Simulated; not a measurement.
# LuC2Na, BLYP: a self-consistent calculation at fixed positions

Program: an electronic-structure code (development build), plane waves with its own PAW datasets. The cell is a known structure type with other elements put in, at an estimated volume. It was generated, and needn't be a real material.

## Input

Lengths are in Å, energies in eV and positions fractional. Keys for the starting density, mixing and convergence are left out.

```yaml
crystal:
  lattice:
    - [1.713909, 2.968578, 0.0]
    - [-1.713909, 2.968578, 0.0]
    - [0.0, -1.979049, 5.792187]
  atoms:
    - { symbol: Lu, position: [0.0, 0.0, 0.0] }
    - { symbol: C, position: [0.25716, 0.25716, 0.77148] }
    - { symbol: C, position: [0.74284, 0.74284, 0.22852] }
    - { symbol: Na, position: [0.5, 0.5, 0.5] }
kpoints:
  mp_grid: { grid: [6, 6, 3], shift: [0.5, 0.5, 0.0] }
magnetization:
  spin_polarized: false
scf:
  occupations: { method: fermi_dirac }
  lower_state_search: "off"
hamiltonian:
  pseudopotentials: { kind: paw }
  xc: blyp
basis:
  ecutwfc: 420
```

## Result

- Free energy: -16744.7701 eV per cell, -4186.1925 eV per atom (its zero depends on the PAW datasets)
- Energy extrapolated to zero smearing: -16744.7212 eV per cell
- Valence electrons: 42
- k-points at the start of the run: 33
- Spin: not polarised

Electrons near each atom are the smooth valence density's integral over a sphere (radii in Å: Lu 1.40, C 1.06, Na 1.40). The spheres may overlap, only waves up to 11 Å⁻¹ are summed, and the values aren't ionic charges.

| Atom | Electrons |
|---|---|
| Lu 1 | 23.22 |
| C 2 | 3.48 |
| C 3 | 3.48 |
| Na 4 | 8.50 |

Long-wave Fourier components of the smooth valence density, as its integral over the cell times exp(-iG·r), in electrons:

| h k l | d, Å | Re | Im |
|---|---|---|---|
| 0 0 1 | 5.792 | 15.0 | 0.00 |
| 0 1 0 | 2.926 | 10.1 | 0.00 |
| 1 0 0 | 2.926 | 10.1 | 0.00 |
| 1 1 -1 | 2.926 | 10.1 | 0.00 |
| 0 0 2 | 2.896 | 19.1 | 0.00 |
| 0 1 -1 | 2.809 | 18.7 | 0.00 |
| 1 0 -1 | 2.809 | 18.7 | 0.00 |
| 1 1 0 | 2.809 | 18.7 | 0.00 |
| 0 1 1 | 2.451 | 24.6 | 0.00 |
| 1 0 1 | 2.451 | 24.6 | 0.00 |
| 1 1 -2 | 2.451 | 24.6 | 0.00 |
| 0 1 -2 | 2.257 | 7.54 | 0.00 |
| 1 0 -2 | 2.257 | 7.54 | 0.00 |
| 1 1 1 | 2.257 | 7.55 | 0.00 |

This state isn't known to be the ground state.
